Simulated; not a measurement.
# P2Tl2O8, PBE: a self-consistent calculation at fixed positions

Program: an electronic-structure code (development build), plane waves with its own PAW datasets. The cell is strained, with displaced atoms. It was generated, and needn't be a real material.

## Input

Lengths are in Å, energies in eV and positions fractional. Keys for the starting density, mixing and convergence are left out.

```yaml
crystal:
  lattice:
    - [2.612742, 3.931393, -0.15699]
    - [2.722542, -4.005348, 0.107882]
    - [0.064364, 0.233822, -6.775697]
  atoms:
    - { symbol: P, position: [0.35558, 0.6388, 0.752245] }
    - { symbol: P, position: [0.639775, 0.354925, 0.251663] }
    - { symbol: Tl, position: [0.003116, 0.00814, 0.995976] }
    - { symbol: Tl, position: [0.994397, 0.000941, 0.497716] }
    - { symbol: O, position: [0.707307, 0.77295, 0.749351] }
    - { symbol: O, position: [0.300142, 0.240699, 0.255763] }
    - { symbol: O, position: [0.765774, 0.705481, 0.245603] }
    - { symbol: O, position: [0.232793, 0.290952, 0.746957] }
    - { symbol: O, position: [0.245907, 0.752406, 0.929342] }
    - { symbol: O, position: [0.755861, 0.248112, 0.430989] }
    - { symbol: O, position: [0.75796, 0.249275, 0.067436] }
    - { symbol: O, position: [0.245646, 0.758614, 0.572471] }
kpoints:
  mp_grid: { grid: [4, 4, 3], shift: [0.5, 0.5, 0.5] }
magnetization:
  spin_polarized: false
scf:
  occupations: { method: gaussian, width: 0.2111 }
  lower_state_search: "off"
hamiltonian:
  pseudopotentials: { kind: paw }
  xc: pbe
basis:
  ecutwfc: 420
```

## Result

- Free energy: -28935.7508 eV per cell, -2411.3126 eV per atom (its zero depends on the PAW datasets)
- Energy extrapolated to zero smearing: -28935.7508 eV per cell
- Valence electrons: 84
- k-points at the start of the run: 24
- Spin: not polarised

Electrons near each atom are the smooth valence density's integral over a sphere (radii in Å: P 1.39, Tl 1.40, O 0.95). The spheres may overlap, only waves up to 11 Å⁻¹ are summed, and the values aren't ionic charges.

| Atom | Electrons |
|---|---|
| P 1 | 10.05 |
| P 2 | 10.14 |
| Tl 3 | 11.63 |
| Tl 4 | 11.57 |
| O 5 | 5.95 |
| O 6 | 5.99 |
| O 7 | 5.89 |
| O 8 | 5.91 |
| O 9 | 6.06 |
| O 10 | 5.93 |
| O 11 | 6.03 |
| O 12 | 5.90 |

Long-wave Fourier components of the smooth valence density, as its integral over the cell times exp(-iG·r), in electrons:

| h k l | d, Å | Re | Im |
|---|---|---|---|
| 0 0 1 | 6.763 | -0.18 | 0.34 |
| 0 1 0 | 4.484 | 13.8 | -0.64 |
| 1 0 0 | 4.366 | 13.7 | 0.17 |
| 1 -1 0 | 3.960 | 14.4 | 0.65 |
| 0 1 -1 | 3.775 | 12.2 | -0.63 |
| 1 0 1 | 3.762 | 12.6 | 0.24 |
| 0 1 1 | 3.700 | -12.5 | 0.75 |
| 1 0 -1 | 3.581 | -11.9 | -0.43 |
| 1 -1 1 | 3.524 | -10.9 | 0.01 |
| 0 0 2 | 3.382 | 4.52 | 0.55 |
| 1 -1 -1 | 3.320 | 9.99 | 0.30 |
| 1 0 2 | 2.746 | 16.4 | 0.60 |
| 0 1 -2 | 2.728 | 15.1 | -1.00 |
| 0 1 2 | 2.672 | 15.6 | -0.08 |

This state isn't known to be the ground state.
